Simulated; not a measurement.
# Cr2O4H2, r2SCAN +U: a self-consistent calculation at fixed positions

Program: an electronic-structure code (development build), plane waves with its own PAW datasets. The cell is a slab in vacuum. It was generated, and needn't be a real material.

## Input

Lengths are in Å, energies in eV and positions fractional. Keys for the starting density, mixing and convergence are left out.

```yaml
crystal:
  lattice:
    - [3.034123, 0.0, 0.0]
    - [0.00688, -4.434633, 0.0]
    - [0.0, 0.0, 12.638575]
  atoms:
    - { symbol: Cr, position: [0.986259, 0.262961, 0.239328], spin: 3.0 }
    - { symbol: Cr, position: [0.511336, 0.818807, 0.037759], spin: 3.0 }
    - { symbol: O, position: [0.986119, 0.493778, 0.359197], spin: 0.0 }
    - { symbol: O, position: [0.481718, 0.549581, 0.150838], spin: 0.0 }
    - { symbol: O, position: [0.968307, 0.950312, 0.081266], spin: 0.0 }
    - { symbol: O, position: [0.537459, 0.026349, 0.272467], spin: 0.0 }
    - { symbol: H, position: [0.018675, 0.179025, 0.032121], spin: 0.0 }
    - { symbol: H, position: [0.497945, 0.783126, 0.233204], spin: 0.0 }
kpoints:
  mp_grid: { grid: [6, 4, 1], shift: [0.5, 0.0, 0.0] }
magnetization:
  spin_polarized: true
scf:
  occupations: { method: fermi_dirac }
hamiltonian:
  pseudopotentials: { kind: paw }
  xc: r2scan
  hubbard:
    projectors: all-electron-ortho-atomic
    sites: [{ species: Cr, l: d, u_eff: 6.6 }]
basis:
  ecutwfc: 500
```

## Result

- Free energy: -9059.2251 eV per cell, -1132.4031 eV per atom (its zero depends on the PAW datasets)
- Energy extrapolated to zero smearing: -9059.1989 eV per cell
- Valence electrons: 54
- k-points at the start of the run: 12
- Spin: collinear
- Total spin moment of the cell: about 5.8 μB

Electrons near each atom are the smooth valence density's integral over a sphere (radii in Å: Cr 1.40, O 0.95, H 0.66). The spheres may overlap, only waves up to 11 Å⁻¹ are summed, and the values aren't ionic charges. The spin moments are the program's own, from other spheres that don't overlap.

| Atom | Electrons | Spin moment, μB |
|---|---|---|
| Cr 1 | 13.97 | 2.35 |
| Cr 2 | 14.90 | 2.42 |
| O 3 | 5.38 | -0.96 |
| O 4 | 5.73 | -0.06 |
| O 5 | 6.02 | -0.05 |
| O 6 | 5.86 | -0.05 |
| H 7 | 0.65 | 0.02 |
| H 8 | 0.69 | 0.01 |

Long-wave Fourier components of the smooth valence density, as its integral over the cell times exp(-iG·r), in electrons:

| h k l | d, Å | Re | Im |
|---|---|---|---|
| 0 0 1 | 12.639 | 19.0 | -36.1 |
| 0 0 2 | 6.319 | -6.67 | -11.0 |
| 0 1 0 | 4.435 | 4.15 | 1.42 |
| 0 0 3 | 4.213 | 8.31 | -0.81 |
| 0 1 1 | 4.184 | 1.69 | 11.1 |
| 0 1 -1 | 4.184 | 15.4 | 11.0 |
| 0 1 2 | 3.630 | 10.9 | 13.7 |
| 0 1 -2 | 3.630 | -1.04 | 23.4 |
| 0 0 4 | 3.160 | 9.52 | -11.1 |
| 0 1 3 | 3.054 | 22.0 | 5.90 |
| 0 1 -3 | 3.054 | -10.8 | 6.30 |
| 1 0 0 | 3.034 | -0.36 | 3.24 |
| 1 0 1 | 2.950 | -6.58 | -3.27 |
| 1 0 -1 | 2.950 | -11.1 | 4.66 |

This state isn't known to be the ground state.
